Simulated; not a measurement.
# Ga2Ca2N2, a composed functional: a self-consistent calculation at fixed positions

Program: an electronic-structure code (development build), plane waves with its own PAW datasets. The cell is strained, with displaced atoms. It was generated, and needn't be a real material.

## Input

Lengths are in Å, energies in eV and positions fractional. Keys for the starting density, mixing and convergence are left out.

```yaml
crystal:
  lattice:
    - [3.531381, -0.023334, 0.024166]
    - [-0.023334, 3.545011, 0.017459]
    - [0.051162, 0.036963, 7.649204]
  atoms:
    - { symbol: Ga, position: [0.998093, 0.463756, 0.091528] }
    - { symbol: Ga, position: [0.506321, 0.978282, 0.930248] }
    - { symbol: Ca, position: [0.993327, 0.480108, 0.643106] }
    - { symbol: Ca, position: [0.481096, 0.024002, 0.350906] }
    - { symbol: "N", position: [0.005729, 0.483723, 0.321883] }
    - { symbol: "N", position: [0.485869, 0.957078, 0.681529] }
kpoints:
  mp_grid: { grid: [5, 5, 3], shift: [0.0, 0.0, 0.0] }
magnetization:
  spin_polarized: false
scf:
  occupations: { method: methfessel_paxton, width: 0.013 }
  lower_state_search: "off"
hamiltonian:
  pseudopotentials: { kind: paw }
  xc: { exchange: { pbe: 0.24, slater: 0.76 }, correlation: pbesol }
basis:
  ecutwfc: 420
```

## Result

- Free energy: -11699.9910 eV per cell, -1949.9985 eV per atom (its zero depends on the PAW datasets)
- Energy extrapolated to zero smearing: -11699.9910 eV per cell
- Valence electrons: 56
- k-points at the start of the run: 38
- Spin: not polarised

Electrons near each atom are the smooth valence density's integral over a sphere (radii in Å: Ga 1.40, Ca 1.40, N 1.02). The spheres may overlap, only waves up to 11 Å⁻¹ are summed, and the values aren't ionic charges.

| Atom | Electrons |
|---|---|
| Ga 1 | 12.51 |
| Ga 2 | 12.19 |
| Ca 3 | 8.65 |
| Ca 4 | 8.65 |
| N 5 | 4.87 |
| N 6 | 4.73 |

Long-wave Fourier components of the smooth valence density, as its integral over the cell times exp(-iG·r), in electrons:

| h k l | d, Å | Re | Im |
|---|---|---|---|
| 0 0 1 | 7.648 | 6.22 | -1.59 |
| 0 0 2 | 3.824 | 1.97 | -1.52 |
| 0 1 0 | 3.545 | 0.01 | -2.00 |
| 1 0 0 | 3.531 | 0.07 | -0.47 |
| 0 1 1 | 3.228 | -2.00 | 6.11 |
| 1 0 1 | 3.223 | -1.59 | -5.34 |
| 0 1 -1 | 3.204 | 4.11 | -5.85 |
| 1 0 -1 | 3.189 | -0.21 | 7.08 |
| 0 1 2 | 2.613 | -0.03 | 18.6 |
| 1 0 2 | 2.612 | -1.00 | -18.2 |
| 0 1 -2 | 2.587 | 3.19 | -18.5 |
| 1 0 -2 | 2.577 | -1.97 | 19.3 |
| 0 0 3 | 2.550 | 15.9 | 0.12 |
| 1 -1 0 | 2.518 | -31.1 | 3.25 |

This state isn't known to be the ground state.
